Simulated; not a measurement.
# Ba2WCuO6, PBE +U: a self-consistent calculation at fixed positions

Program: an electronic-structure code (development build), plane waves with its own PAW datasets. The cell is a known structure type with other elements put in, at an estimated volume. It was generated, and needn't be a real material.

## Input

Lengths are in Å, energies in eV and positions fractional. Keys for the starting density, mixing and convergence are left out.

```yaml
crystal:
  lattice:
    - [0.0, 4.060804, 4.060804]
    - [4.060804, 0.0, 4.060804]
    - [4.060804, 4.060804, 0.0]
  atoms:
    - { symbol: Ba, position: [0.25, 0.25, 0.25] }
    - { symbol: Ba, position: [0.75, 0.75, 0.75] }
    - { symbol: W, position: [0.0, 0.0, 0.0], spin: 1.0 }
    - { symbol: Cu, position: [0.5, 0.5, 0.5], spin: -1.0 }
    - { symbol: O, position: [0.753, 0.247, 0.247] }
    - { symbol: O, position: [0.247, 0.753, 0.247] }
    - { symbol: O, position: [0.247, 0.753, 0.753] }
    - { symbol: O, position: [0.753, 0.247, 0.753] }
    - { symbol: O, position: [0.247, 0.247, 0.753] }
    - { symbol: O, position: [0.753, 0.753, 0.247] }
kpoints:
  mp_grid: { grid: [4, 4, 4], shift: [0.0, 0.0, 0.0] }
magnetization:
  spin_polarized: true
scf:
  occupations: { method: fermi_dirac }
  lower_state_search: "off"
hamiltonian:
  pseudopotentials: { kind: paw }
  xc: pbe
  hubbard:
    projectors: all-electron-ortho-atomic
    sites: [{ l: d, u_eff: 1.29, site: 2 }, { l: d, u_eff: 4.23, site: 3 }]
    double_counting: amf
basis:
  ecutwfc: 420
```

## Result

- Free energy: -32321.1802 eV per cell, -3232.1180 eV per atom (its zero depends on the PAW datasets)
- Energy extrapolated to zero smearing: -32321.1795 eV per cell
- Valence electrons: 89
- k-points at the start of the run: 36 (the crystal's symmetry wasn't imposed)
- Spin: collinear
- Total spin moment of the cell: about -1.0 μB

Electrons near each atom are the smooth valence density's integral over a sphere (radii in Å: Ba 1.40, W 1.40, Cu 1.40, O 0.95). The spheres may overlap, only waves up to 11 Å⁻¹ are summed, and the values aren't ionic charges. The spin moments are the program's own, from other spheres that don't overlap.

| Atom | Electrons | Spin moment, μB |
|---|---|---|
| Ba 1 | 7.43 | 0.00 |
| Ba 2 | 7.43 | 0.00 |
| W 3 | 12.87 | -0.01 |
| Cu 4 | 18.73 | -0.82 |
| O 5 | 5.70 | -0.01 |
| O 6 | 5.70 | -0.01 |
| O 7 | 5.70 | -0.01 |
| O 8 | 5.70 | -0.01 |
| O 9 | 5.69 | -0.05 |
| O 10 | 5.69 | -0.05 |

Long-wave Fourier components of the smooth valence density, as its integral over the cell times exp(-iG·r), in electrons:

| h k l | d, Å | Re | Im |
|---|---|---|---|
| 0 0 1 | 4.689 | -5.84 | 0.00 |
| 0 1 0 | 4.689 | -5.84 | 0.00 |
| 1 0 0 | 4.689 | -5.84 | 0.00 |
| 1 1 1 | 4.689 | -5.84 | 0.00 |
| 0 1 1 | 4.061 | 25.0 | 0.00 |
| 1 0 1 | 4.061 | 25.0 | 0.00 |
| 1 1 0 | 4.061 | 25.1 | 0.00 |
| 0 1 -1 | 2.871 | 18.4 | 0.00 |
| 1 0 -1 | 2.871 | 18.4 | 0.00 |
| 1 1 2 | 2.871 | 18.3 | 0.00 |
| 1 -1 0 | 2.871 | 18.3 | 0.00 |
| 1 2 1 | 2.871 | 18.4 | 0.00 |
| 2 1 1 | 2.871 | 18.4 | 0.00 |
| 0 1 2 | 2.449 | -7.62 | 0.00 |

This state isn't known to be the ground state.
